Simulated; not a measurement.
# Cr4Au2Cl2, PBE +U: a self-consistent calculation at fixed positions

Program: an electronic-structure code (development build), plane waves with its own PAW datasets. The cell is a known structure type with other elements put in, at an estimated volume. It was generated, and needn't be a real material.

## Input

Lengths are in Å, energies in eV and positions fractional. Keys for the starting density, mixing and convergence are left out.

```yaml
crystal:
  lattice:
    - [3.4690784, 0.0, 0.0]
    - [1.73453971, -5.12034229, 0.0]
    - [0.0, 0.0, -7.57070286]
  symmetry: { detect: false, time_reversal: true }
  atoms:
    - { symbol: Cr, position: [0.61077, 0.77846, 0.94839], spin: 3.0 }
    - { symbol: Cr, position: [0.38923, 0.22154, 0.44839], spin: 3.0 }
    - { symbol: Cr, position: [0.38923, 0.22154, 0.05161], spin: 3.0 }
    - { symbol: Cr, position: [0.61077, 0.77846, 0.55161], spin: 3.0 }
    - { symbol: Au, position: [0.08659, 0.82682, 0.75] }
    - { symbol: Au, position: [0.91341, 0.17318, 0.25] }
    - { symbol: Cl, position: [0.8391, 0.3218, 0.75] }
    - { symbol: Cl, position: [0.1609, 0.6782, 0.25] }
kpoints:
  mp_grid: { grid: [6, 4, 3], shift: [0.5, 0.5, 0.5] }
magnetization:
  spin_polarized: true
scf:
  occupations: { method: fermi_dirac }
  lower_state_search: standard
hamiltonian:
  pseudopotentials: { kind: paw }
  xc: pbe
  hubbard:
    projectors: all-electron-ortho-atomic
    sites:
      - { species: Cr, l: d, u_eff: 6.08 }
      - { species: Cl, l: p, u_eff: 0.0 }
    v: [{ species: [Cr, Cl], l: [d, p], v: 1.07, r_cut: 3.335 }]
basis:
  ecutwfc: 420
```

## Result

- Free energy: -41951.7684 eV per cell, -5243.9710 eV per atom (its zero depends on the PAW datasets)
- Energy extrapolated to zero smearing: -41951.7519 eV per cell
- Valence electrons: 108
- k-points at the start of the run: 36
- Spin: collinear
- Total spin moment of the cell: about 0.0 μB

Electrons near each atom are the smooth valence density's integral over a sphere (radii in Å: Cr 1.40, Au 1.40, Cl 1.28). The spheres may overlap, only waves up to 11 Å⁻¹ are summed, and the values aren't ionic charges. The spin moments are the program's own, from other spheres that don't overlap.

| Atom | Electrons | Spin moment, μB |
|---|---|---|
| Cr 1 | 13.58 | 3.72 |
| Cr 2 | 13.58 | 3.72 |
| Cr 3 | 13.58 | -3.72 |
| Cr 4 | 13.58 | -3.72 |
| Au 5 | 18.43 | 0.00 |
| Au 6 | 18.43 | 0.00 |
| Cl 7 | 6.27 | 0.00 |
| Cl 8 | 6.27 | 0.00 |

Long-wave Fourier components of the smooth valence density, as its integral over the cell times exp(-iG·r), in electrons:

| h k l | d, Å | Re | Im |
|---|---|---|---|
| 0 1 0 | 5.120 | 18.6 | 0.00 |
| 0 1 1 | 4.241 | -31.5 | 0.00 |
| 0 1 -1 | 4.241 | 31.5 | 0.00 |
| 0 0 2 | 3.785 | -2.86 | 0.00 |
| 1 1 0 | 3.286 | -4.97 | 0.00 |
| 1 0 0 | 3.286 | -4.97 | 0.00 |
| 0 1 2 | 3.044 | -2.30 | 0.00 |
| 0 1 -2 | 3.044 | -2.30 | 0.00 |
| 1 1 1 | 3.014 | 1.51 | 0.00 |
| 1 1 -1 | 3.014 | -1.51 | 0.00 |
| 1 0 1 | 3.014 | -1.51 | 0.00 |
| 1 0 -1 | 3.014 | 1.51 | 0.00 |
| 0 2 0 | 2.560 | -46.5 | 0.00 |
| 1 1 2 | 2.481 | -39.4 | 0.00 |

This state isn't known to be the ground state.
